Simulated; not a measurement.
# V2Cl2O2, PBE: a self-consistent calculation at fixed positions

Program: an electronic-structure code (development build), plane waves with its own PAW datasets. The cell is strained, with displaced atoms. It was generated, and needn't be a real material.

## Input

Lengths are in Å, energies in eV and positions fractional. Keys for the starting density, mixing and convergence are left out.

```yaml
crystal:
  lattice:
    - [3.740093, -0.017997, 0.068614]
    - [-0.015712, 3.375355, 0.100518]
    - [0.14358, 0.240938, 8.008839]
  atoms:
    - { symbol: V, position: [0.99941, 0.505463, 0.104067] }
    - { symbol: V, position: [0.514977, 0.026031, 0.879804] }
    - { symbol: Cl, position: [0.98954, 0.996228, 0.333679] }
    - { symbol: Cl, position: [0.491372, 0.534698, 0.668354] }
    - { symbol: O, position: [0.012826, 0.98662, 0.962295] }
    - { symbol: O, position: [0.486485, 0.455553, 0.052698] }
kpoints:
  mp_grid: { grid: [5, 5, 3], shift: [0.5, 0.5, 0.5] }
magnetization:
  spin_polarized: false
scf:
  occupations: { method: fermi_dirac }
  lower_state_search: "off"
hamiltonian:
  pseudopotentials: { kind: paw }
  xc: pbe
basis:
  ecutwfc: 420
```

## Result

- Free energy: -9123.1322 eV per cell, -1520.5220 eV per atom (its zero depends on the PAW datasets)
- Energy extrapolated to zero smearing: -9122.9717 eV per cell
- Valence electrons: 52
- k-points at the start of the run: 38
- Spin: not polarised

Electrons near each atom are the smooth valence density's integral over a sphere (radii in Å: V 1.40, Cl 1.28, O 0.95). The spheres may overlap, only waves up to 11 Å⁻¹ are summed, and the values aren't ionic charges.

| Atom | Electrons |
|---|---|
| V 1 | 12.75 |
| V 2 | 12.45 |
| Cl 3 | 6.20 |
| Cl 4 | 6.23 |
| O 5 | 5.77 |
| O 6 | 5.74 |

Long-wave Fourier components of the smooth valence density, as its integral over the cell times exp(-iG·r), in electrons:

| h k l | d, Å | Re | Im |
|---|---|---|---|
| 0 0 1 | 7.994 | 22.9 | 0.41 |
| 0 0 2 | 3.997 | 6.82 | -0.37 |
| 1 0 0 | 3.738 | 0.00 | 0.13 |
| 1 0 1 | 3.435 | 0.49 | -16.2 |
| 0 1 0 | 3.371 | 0.18 | -1.12 |
| 1 0 -1 | 3.340 | 0.84 | 15.5 |
| 0 1 1 | 3.175 | -0.47 | 4.92 |
| 0 1 -1 | 3.041 | -0.43 | -8.95 |
| 1 0 2 | 2.782 | 1.01 | -6.09 |
| 1 0 -2 | 2.682 | 3.09 | 5.06 |
| 0 0 3 | 2.665 | 3.48 | -2.06 |
| 0 1 2 | 2.657 | 0.12 | 22.9 |
| 1 -1 0 | 2.517 | -1.66 | -1.42 |
| 0 1 -2 | 2.504 | -1.91 | -23.3 |

This state isn't known to be the ground state.
